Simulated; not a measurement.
# F6MnBi2Na, a composed functional: a self-consistent calculation at fixed positions

Program: an electronic-structure code (development build), plane waves with its own PAW datasets. The cell is a known structure type with other elements put in, at an estimated volume. It was generated, and needn't be a real material.

## Input

Lengths are in Å, energies in eV and positions fractional. Keys for the starting density, mixing and convergence are left out.

```yaml
crystal:
  lattice:
    - [0.0, 5.600526, 0.0]
    - [5.600526, 0.0, 0.0]
    - [2.800263, 2.800263, -4.099794]
  atoms:
    - { symbol: F, position: [0.231, 0.231, 0.538] }
    - { symbol: F, position: [0.769, 0.769, 0.462] }
    - { symbol: Mn, position: [0.0, 0.0, 0.0] }
    - { symbol: Bi, position: [0.75, 0.25, 0.5] }
    - { symbol: Bi, position: [0.25, 0.75, 0.5] }
    - { symbol: F, position: [0.221, 0.221, 0.0] }
    - { symbol: F, position: [0.221, 0.779, 0.0] }
    - { symbol: F, position: [0.779, 0.779, 0.0] }
    - { symbol: F, position: [0.779, 0.221, 0.0] }
    - { symbol: Na, position: [0.5, 0.5, 0.0] }
kpoints:
  mp_grid: { grid: [4, 4, 5], shift: [0.0, 0.0, 0.5] }
magnetization:
  spin_polarized: false
scf:
  occupations: { method: fermi_dirac }
  lower_state_search: "off"
hamiltonian:
  pseudopotentials: { kind: paw }
  xc:
    exchange: { pbe: { weight: 1.0, kappa: 0.895, mu: 0.1293 } }
    correlation: pbesol
basis:
  ecutwfc: 420
```

## Result

- Free energy: -34661.6695 eV per cell, -3466.1670 eV per atom (its zero depends on the PAW datasets)
- Energy extrapolated to zero smearing: -34661.5477 eV per cell
- Valence electrons: 96
- k-points at the start of the run: 27
- Spin: not polarised

Electrons near each atom are the smooth valence density's integral over a sphere (radii in Å: F 0.96, Mn 1.40, Bi 1.40, Na 1.40). The spheres may overlap, only waves up to 11 Å⁻¹ are summed, and the values aren't ionic charges.

| Atom | Electrons |
|---|---|
| F 1 | 6.70 |
| F 2 | 6.70 |
| Mn 3 | 17.31 |
| Bi 4 | 12.59 |
| Bi 5 | 12.59 |
| F 6 | 6.75 |
| F 7 | 6.75 |
| F 8 | 6.75 |
| F 9 | 6.75 |
| Na 10 | 8.64 |

Long-wave Fourier components of the smooth valence density, as its integral over the cell times exp(-iG·r), in electrons:

| h k l | d, Å | Re | Im |
|---|---|---|---|
| 0 1 0 | 4.625 | 10.9 | 0.00 |
| 0 1 1 | 4.625 | 10.9 | 0.00 |
| 1 0 0 | 4.625 | 10.9 | 0.00 |
| 1 0 1 | 4.625 | 10.9 | 0.00 |
| 0 0 1 | 4.100 | 11.6 | 0.00 |
| 1 1 1 | 3.960 | 12.2 | 0.00 |
| 1 -1 0 | 3.960 | 12.2 | 0.00 |
| 1 1 0 | 2.848 | 21.7 | 0.00 |
| 1 1 2 | 2.848 | 21.7 | 0.00 |
| 1 -1 1 | 2.848 | 21.7 | 0.00 |
| 1 -1 -1 | 2.848 | 21.7 | 0.00 |
| 0 2 1 | 2.800 | 21.8 | 0.00 |
| 2 0 1 | 2.800 | 21.8 | 0.00 |
| 0 1 2 | 2.456 | 3.12 | 0.00 |

This state isn't known to be the ground state.
